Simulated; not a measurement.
# SnRhMn, PBE: a self-consistent calculation at fixed positions

Program: an electronic-structure code (development build), plane waves with its own PAW datasets. The cell is a known structure type with other elements put in, at an estimated volume. It was generated, and needn't be a real material.

## Input

Lengths are in Å, energies in eV and positions fractional. Keys for the starting density, mixing and convergence are left out.

```yaml
crystal:
  lattice:
    - [0.0, 3.053302, 3.053302]
    - [3.053302, 0.0, 3.053302]
    - [3.053302, 3.053302, 0.0]
  atoms:
    - { symbol: Sn, position: [0.0, 0.0, 0.0] }
    - { symbol: Rh, position: [0.5, 0.5, 0.5] }
    - { symbol: Mn, position: [0.25, 0.25, 0.25] }
kpoints:
  mp_grid: { grid: [5, 5, 5], shift: [0.0, 0.0, 0.0] }
magnetization:
  spin_polarized: false
scf:
  occupations: { method: fermi_dirac }
  lower_state_search: "off"
hamiltonian:
  pseudopotentials: { kind: paw }
  xc: pbe
basis:
  ecutwfc: 420
```

## Result

- Free energy: -16325.1059 eV per cell, -5441.7020 eV per atom (its zero depends on the PAW datasets)
- Energy extrapolated to zero smearing: -16325.0170 eV per cell
- Valence electrons: 46
- k-points at the start of the run: 10
- Spin: not polarised

Electrons near each atom are the smooth valence density's integral over a sphere (radii in Å: Sn 1.40, Rh 1.40, Mn 1.40). The spheres may overlap, only waves up to 11 Å⁻¹ are summed, and the values aren't ionic charges.

| Atom | Electrons |
|---|---|
| Sn 1 | 12.35 |
| Rh 2 | 16.08 |
| Mn 3 | 14.63 |

Long-wave Fourier components of the smooth valence density, as the integral over the cell of the density times exp(-iG·r), in electrons:

| h k l | d, Å | Re | Im |
|---|---|---|---|
| 0 0 1 | 3.526 | -2.80 | -11.4 |
| 0 1 0 | 3.526 | -2.80 | -11.4 |
| 1 0 0 | 3.526 | -2.80 | -11.4 |
| 1 1 1 | 3.526 | -2.80 | 11.4 |
| 0 1 1 | 3.053 | 8.55 | 0.00 |
| 1 0 1 | 3.053 | 8.55 | 0.00 |
| 1 1 0 | 3.053 | 8.55 | 0.00 |
| 0 1 -1 | 2.159 | 21.2 | 0.00 |
| 1 0 -1 | 2.159 | 21.2 | 0.00 |
| 1 1 2 | 2.159 | 21.2 | 0.00 |
| 1 2 1 | 2.159 | 21.2 | 0.00 |
| 1 -1 0 | 2.159 | 21.2 | 0.00 |
| 2 1 1 | 2.159 | 21.2 | 0.00 |
| 0 1 2 | 1.841 | -1.17 | 6.76 |

This state isn't known to be the ground state. Spin polarisation was switched off, and a magnetic state may lie much lower.
